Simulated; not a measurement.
# Yb2La2Sn2, r2SCAN: a self-consistent calculation at fixed positions

Program: an electronic-structure code (development build), plane waves with its own PAW datasets. The cell is a known structure type with other elements put in, at an estimated volume. It was generated, and needn't be a real material.

## Input

Lengths are in Å, energies in eV and positions fractional. Keys for the starting density, mixing and convergence are left out.

```yaml
crystal:
  lattice:
    - [2.551391, 4.419137, 0.0]
    - [-2.551391, 4.419137, 0.0]
    - [0.0, 0.0, 8.205722]
  atoms:
    - { symbol: Yb, position: [0.0, 0.0, 0.25] }
    - { symbol: Yb, position: [0.0, 0.0, 0.75] }
    - { symbol: La, position: [0.3333, 0.3334, 0.0619] }
    - { symbol: La, position: [0.6666, 0.6667, 0.5619] }
    - { symbol: Sn, position: [0.3333, 0.3334, 0.4778] }
    - { symbol: Sn, position: [0.6666, 0.6667, 0.9778] }
kpoints:
  mp_grid: { grid: [4, 4, 3], shift: [0.0, 0.0, 0.5] }
magnetization:
  spin_polarized: false
scf:
  occupations: { method: fermi_dirac, width: 0.0475 }
  lower_state_search: "off"
hamiltonian:
  pseudopotentials: { kind: paw }
  xc: r2scan
basis:
  ecutwfc: 500
```

## Result

- Free energy: -52220.9876 eV per cell, -8703.4979 eV per atom (its zero depends on the PAW datasets)
- Energy extrapolated to zero smearing: -52220.9653 eV per cell
- Valence electrons: 98
- k-points at the start of the run: 17
- Spin: not polarised

Electrons near each atom are the smooth valence density's integral over a sphere (radii in Å: Yb 1.40, La 1.40, Sn 1.40). The spheres may overlap, only waves up to 11 Å⁻¹ are summed, and the values aren't ionic charges.

| Atom | Electrons |
|---|---|
| Yb 1 | 22.02 |
| Yb 2 | 22.02 |
| La 3 | 8.34 |
| La 4 | 8.34 |
| Sn 5 | 12.44 |
| Sn 6 | 12.44 |

Long-wave Fourier components of the smooth valence density, as its integral over the cell times exp(-iG·r), in electrons:

| h k l | d, Å | Re | Im |
|---|---|---|---|
| 0 1 0 | 4.419 | 22.0 | 0.01 |
| 1 0 0 | 4.419 | 22.0 | -0.01 |
| 1 1 0 | 4.419 | 22.0 | 0.00 |
| 0 0 2 | 4.103 | -9.61 | -2.93 |
| 0 1 1 | 3.891 | -6.15 | 7.96 |
| 0 1 -1 | 3.891 | 6.15 | 7.96 |
| 1 0 1 | 3.891 | -6.15 | 7.96 |
| 1 0 -1 | 3.891 | 6.15 | 7.96 |
| 1 1 1 | 3.891 | 6.15 | -7.96 |
| 1 1 -1 | 3.891 | -6.15 | -7.96 |
| 0 1 2 | 3.007 | -43.5 | 0.53 |
| 0 1 -2 | 3.007 | -43.5 | -0.52 |
| 1 0 2 | 3.007 | -43.5 | 0.52 |
| 1 0 -2 | 3.007 | -43.5 | -0.53 |

This state isn't known to be the ground state.
